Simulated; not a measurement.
# Ho2Cl2O4H4, PBE: a self-consistent calculation at fixed positions

Program: an electronic-structure code (development build), plane waves with its own PAW datasets. The cell is strained, with displaced atoms. It was generated, and needn't be a real material.

## Input

Lengths are in Å, energies in eV and positions fractional. Keys for the starting density, mixing and convergence are left out.

```yaml
crystal:
  lattice:
    - [6.256381, 0.03559, -0.052845]
    - [0.020749, 3.673537, 0.004112]
    - [-2.007176, -0.003932, 6.250148]
  atoms:
    - { symbol: Ho, position: [0.29086, 0.255211, 0.110413] }
    - { symbol: Ho, position: [0.712113, 0.757587, 0.884802] }
    - { symbol: Cl, position: [0.23775, 0.745669, 0.432925] }
    - { symbol: Cl, position: [0.765327, 0.24566, 0.571888] }
    - { symbol: O, position: [0.101096, 0.749771, 0.904208] }
    - { symbol: O, position: [0.898992, 0.255939, 0.09267] }
    - { symbol: H, position: [0.13177, 0.738549, 0.77343] }
    - { symbol: H, position: [0.877851, 0.247648, 0.235616] }
    - { symbol: O, position: [0.542213, 0.761662, 0.154968] }
    - { symbol: O, position: [0.44942, 0.250309, 0.833864] }
    - { symbol: H, position: [0.66648, 0.749877, 0.305462] }
    - { symbol: H, position: [0.333158, 0.244062, 0.696416] }
kpoints:
  mp_grid: { grid: [3, 5, 3], shift: [0.0, 0.5, 0.5] }
magnetization:
  spin_polarized: false
scf:
  occupations: { method: fermi_dirac }
  lower_state_search: "off"
hamiltonian:
  pseudopotentials: { kind: paw }
  xc: pbe
basis:
  ecutwfc: 420
```

## Result

- Free energy: -27138.2888 eV per cell, -2261.5241 eV per atom (its zero depends on the PAW datasets)
- Energy extrapolated to zero smearing: -27137.5509 eV per cell
- Valence electrons: 84
- k-points at the start of the run: 23
- Spin: not polarised

Electrons near each atom are the smooth valence density's integral over a sphere (radii in Å: Ho 1.40, Cl 1.28, O 0.95, H 0.66). The spheres may overlap, only waves up to 11 Å⁻¹ are summed, and the values aren't ionic charges.

| Atom | Electrons |
|---|---|
| Ho 1 | 18.85 |
| Ho 2 | 18.84 |
| Cl 3 | 6.23 |
| Cl 4 | 6.24 |
| O 5 | 5.89 |
| O 6 | 5.84 |
| H 7 | 1.14 |
| H 8 | 1.00 |
| O 9 | 5.80 |
| O 10 | 5.87 |
| H 11 | 0.86 |
| H 12 | 1.06 |

Long-wave Fourier components of the smooth valence density, as its integral over the cell times exp(-iG·r), in electrons:

| h k l | d, Å | Re | Im |
|---|---|---|---|
| 0 0 1 | 6.233 | 32.1 | 0.90 |
| 1 0 0 | 5.940 | -9.26 | -0.27 |
| 1 0 -1 | 5.190 | 12.9 | -0.32 |
| 1 0 1 | 3.752 | -20.1 | -0.17 |
| 0 1 0 | 3.673 | 0.38 | -0.02 |
| 1 0 -2 | 3.204 | 19.6 | -1.16 |
| 0 1 1 | 3.168 | -12.1 | 0.52 |
| 0 1 -1 | 3.161 | 12.4 | -0.68 |
| 1 1 0 | 3.140 | -17.2 | 1.43 |
| 0 0 2 | 3.116 | 6.75 | -0.15 |
| 1 -1 0 | 3.108 | 16.1 | 1.17 |
| 2 0 -1 | 3.083 | -14.0 | 1.07 |
| 1 1 -1 | 3.010 | -14.9 | 0.90 |
| 1 -1 -1 | 2.987 | 14.4 | 0.02 |

This state isn't known to be the ground state.
